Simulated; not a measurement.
# O6NbLaBa2, r2SCAN: a self-consistent calculation at fixed positions

Program: an electronic-structure code (development build), plane waves with its own PAW datasets. The cell is strained, with displaced atoms. It was generated, and needn't be a real material.

## Input

Lengths are in Å, energies in eV and positions fractional. Keys for the starting density, mixing and convergence are left out.

```yaml
crystal:
  lattice:
    - [3.058816, 3.041103, 4.27196]
    - [3.053083, -3.032168, 4.269694]
    - [3.063932, 3.037951, -4.236192]
  atoms:
    - { symbol: O, position: [0.258341, 0.619812, 0.334549] }
    - { symbol: O, position: [0.710468, 0.404883, 0.712234] }
    - { symbol: Nb, position: [0.521837, 0.491058, 0.007389] }
    - { symbol: La, position: [0.996414, 0.51082, 0.483093] }
    - { symbol: Ba, position: [0.763782, 0.958125, 0.233067] }
    - { symbol: Ba, position: [0.253151, 0.015559, 0.74376] }
    - { symbol: O, position: [0.251038, 0.987266, 0.234954] }
    - { symbol: O, position: [0.216522, 0.530241, 0.766856] }
    - { symbol: O, position: [0.76603, 0.02405, 0.786073] }
    - { symbol: O, position: [0.780718, 0.43326, 0.180435] }
kpoints:
  mp_grid: { grid: [4, 4, 4], shift: [0.0, 0.0, 0.0] }
magnetization:
  spin_polarized: false
scf:
  occupations: { method: fermi_dirac, width: 0.1004 }
  lower_state_search: "off"
hamiltonian:
  pseudopotentials: { kind: paw }
  xc: r2scan
basis:
  ecutwfc: 500
```

## Result

- Free energy: -26182.9076 eV per cell, -2618.2908 eV per atom (its zero depends on the PAW datasets)
- Energy extrapolated to zero smearing: -26182.9076 eV per cell
- Valence electrons: 80
- k-points at the start of the run: 36
- Spin: not polarised

Electrons near each atom are the smooth valence density's integral over a sphere (radii in Å: O 0.95, Nb 1.40, La 1.40, Ba 1.40). The spheres may overlap, only waves up to 11 Å⁻¹ are summed, and the values aren't ionic charges.

| Atom | Electrons |
|---|---|
| O 1 | 5.75 |
| O 2 | 5.81 |
| Nb 3 | 12.14 |
| La 4 | 8.59 |
| Ba 5 | 7.35 |
| Ba 6 | 7.38 |
| O 7 | 5.70 |
| O 8 | 5.69 |
| O 9 | 5.76 |
| O 10 | 5.82 |

Long-wave Fourier components of the smooth valence density, as the integral over the cell of the density times exp(-iG·r), in electrons:

| h k l | d, Å | Re | Im |
|---|---|---|---|
| 1 1 0 | 4.978 | 11.6 | -0.27 |
| 0 0 1 | 4.955 | 3.39 | -0.15 |
| 1 0 0 | 4.945 | -0.71 | 1.09 |
| 0 1 -1 | 4.941 | -6.58 | -2.42 |
| 1 0 1 | 4.314 | -13.1 | 4.64 |
| 0 1 0 | 4.306 | -12.2 | -0.01 |
| 1 1 -1 | 4.254 | 16.0 | -3.10 |
| 1 1 1 | 3.058 | 4.07 | -1.47 |
| 1 -1 1 | 3.037 | 8.42 | -0.72 |
| 2 1 0 | 3.035 | -12.4 | 4.83 |
| 1 2 -1 | 3.031 | -13.3 | -0.36 |
| 0 1 -2 | 3.023 | -8.73 | -0.20 |
| 1 0 -1 | 3.022 | -7.88 | 5.40 |
| 2 1 1 | 2.606 | -12.7 | 2.99 |

This state isn't known to be the ground state.
